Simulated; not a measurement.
# Ag3Sn3ScYb2, PBE: a self-consistent calculation at fixed positions

Program: an electronic-structure code (development build), plane waves with its own PAW datasets. The cell is a crystal's, with a point defect. It was generated, and needn't be a real material.

## Input

Lengths are in Å, energies in eV and positions fractional. Keys for the starting density, mixing and convergence are left out.

```yaml
crystal:
  lattice:
    - [2.271445, 4.082972, 0.074865]
    - [-2.427921, 4.173313, 0.011061]
    - [0.144772, 0.112563, 10.528464]
  atoms:
    - { symbol: Ag, position: [0.334794, 0.35395, 0.189009] }
    - { symbol: Ag, position: [0.313947, 0.336567, 0.807537] }
    - { symbol: Sn, position: [0.324021, 0.324837, 0.495818] }
    - { symbol: Sc, position: [0.986011, 0.009916, 0.348718] }
    - { symbol: Yb, position: [0.023181, 0.977216, 0.676237] }
    - { symbol: Yb, position: [0.005795, 0.999539, 0.998874] }
    - { symbol: Ag, position: [0.671162, 0.644325, 0.504063] }
    - { symbol: Sn, position: [0.671595, 0.674635, 0.148985] }
    - { symbol: Sn, position: [0.665388, 0.681796, 0.855782] }
kpoints:
  mp_grid: { grid: [5, 4, 2], shift: [0.0, 0.0, 0.5] }
magnetization:
  spin_polarized: false
scf:
  occupations: { method: fermi_dirac }
  lower_state_search: "off"
hamiltonian:
  pseudopotentials: { kind: paw }
  xc: pbe
basis:
  ecutwfc: 420
```

## Result

- Free energy: -70574.0892 eV per cell, -7841.5655 eV per atom (its zero depends on the PAW datasets)
- Energy extrapolated to zero smearing: -70573.9644 eV per cell
- Valence electrons: 158
- k-points at the start of the run: 20
- Spin: not polarised

Electrons near each atom are the smooth valence density's integral over a sphere (radii in Å: Ag 1.40, Sn 1.40, Sc 1.40, Yb 1.40). The spheres may overlap, only waves up to 11 Å⁻¹ are summed, and the values aren't ionic charges.

| Atom | Electrons |
|---|---|
| Ag 1 | 18.15 |
| Ag 2 | 18.21 |
| Sn 3 | 12.41 |
| Sc 4 | 9.36 |
| Yb 5 | 22.07 |
| Yb 6 | 22.09 |
| Ag 7 | 18.19 |
| Sn 8 | 12.37 |
| Sn 9 | 12.45 |

Long-wave Fourier components of the smooth valence density, as its integral over the cell times exp(-iG·r), in electrons:

| h k l | d, Å | Re | Im |
|---|---|---|---|
| 0 0 1 | 10.524 | 4.54 | 12.4 |
| 0 0 2 | 5.262 | 2.96 | -8.49 |
| 0 1 0 | 4.150 | 6.02 | -1.47 |
| 1 1 0 | 4.125 | 7.77 | 3.40 |
| 1 0 0 | 4.015 | 10.4 | -7.74 |
| 0 1 -1 | 3.879 | 10.7 | -13.6 |
| 1 1 1 | 3.869 | 7.81 | 12.1 |
| 0 1 1 | 3.843 | 5.94 | 10.3 |
| 1 1 -1 | 3.812 | 3.64 | -3.48 |
| 1 0 1 | 3.795 | 10.3 | 8.67 |
| 1 0 -1 | 3.709 | 3.10 | -14.8 |
| 0 0 3 | 3.508 | -23.3 | -4.57 |
| 1 1 2 | 3.281 | 6.70 | -28.1 |
| 0 1 -2 | 3.280 | 2.53 | 19.0 |

This state isn't known to be the ground state.
